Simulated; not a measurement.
# Cu2Sc2O4, r2SCAN +U: a self-consistent calculation at fixed positions

Program: an electronic-structure code (development build), plane waves with its own PAW datasets. The cell matches entry 4000157 of the Crystallography Open Database, at 1.040 times its volume per atom.

## Input

Lengths are in Å, energies in eV and positions fractional. Keys for the starting density, mixing and convergence are left out.

```yaml
crystal:
  lattice:
    - [3.25859822, 0.0, 0.0]
    - [-1.62929911, 2.82203137, 0.0]
    - [0.0, 0.0, 11.55904209]
  atoms:
    - { symbol: Cu, position: [0.3333, 0.6667, 0.25] }
    - { symbol: Cu, position: [0.6666, 0.3333, 0.75] }
    - { symbol: Sc, position: [0.0, 0.0, 0.0] }
    - { symbol: Sc, position: [0.0, 0.0, 0.5] }
    - { symbol: O, position: [0.3333, 0.6667, 0.08941] }
    - { symbol: O, position: [0.6666, 0.3333, 0.58941] }
    - { symbol: O, position: [0.3333, 0.6667, 0.41059] }
    - { symbol: O, position: [0.6667, 0.3334, 0.91059] }
kpoints:
  mp_grid: { grid: [6, 6, 2], shift: [0.0, 0.0, 0.5] }
magnetization:
  spin_polarized: false
scf:
  occupations: { method: fermi_dirac, width: 0.1444 }
hamiltonian:
  pseudopotentials: { kind: paw }
  xc: r2scan
  hubbard:
    projectors: all-electron-ortho-atomic
    sites: [{ species: Cu, l: d, u_eff: 6.77 }]
basis:
  ecutwfc: 500
```

## Result

- Free energy: -19826.6178 eV per cell, -2478.3272 eV per atom (its zero depends on the PAW datasets)
- Energy extrapolated to zero smearing: -19826.6178 eV per cell
- Valence electrons: 84
- k-points at the start of the run: 36
- Spin: not polarised

Electrons near each atom are the smooth valence density's integral over a sphere (radii in Å: Cu 1.40, Sc 1.40, O 0.95). The spheres may overlap, only waves up to 11 Å⁻¹ are summed, and the values aren't ionic charges.

| Atom | Electrons |
|---|---|
| Cu 1 | 18.93 |
| Cu 2 | 18.93 |
| Sc 3 | 9.80 |
| Sc 4 | 9.80 |
| O 5 | 5.77 |
| O 6 | 5.77 |
| O 7 | 5.77 |
| O 8 | 5.77 |

Eigenvalues of the Hubbard occupation matrices (for one spin):

- Cu 1 3d: 0.91 1.00 1.00 1.00 1.00
- Cu 2 3d: 0.91 1.00 1.00 1.00 1.00

Long-wave Fourier components of the smooth valence density, as its integral over the cell times exp(-iG·r), in electrons:

| h k l | d, Å | Re | Im |
|---|---|---|---|
| 0 0 2 | 5.779 | -7.13 | 0.00 |
| 0 0 4 | 2.890 | 29.9 | 0.00 |
| 0 1 0 | 2.822 | -11.1 | 0.00 |
| 1 0 0 | 2.822 | -11.1 | -0.01 |
| 1 -1 0 | 2.822 | -11.1 | -0.01 |
| 0 1 1 | 2.741 | 32.1 | 0.00 |
| 0 1 -1 | 2.741 | -32.1 | 0.00 |
| 1 0 1 | 2.741 | -32.1 | -0.01 |
| 1 0 -1 | 2.741 | 32.1 | 0.01 |
| 1 -1 1 | 2.741 | 32.1 | 0.01 |
| 1 -1 -1 | 2.741 | -32.1 | -0.01 |
| 0 1 2 | 2.536 | 20.7 | 0.00 |
| 0 1 -2 | 2.536 | 20.7 | 0.00 |
| 1 0 2 | 2.536 | 20.7 | 0.01 |

This state isn't known to be the ground state.
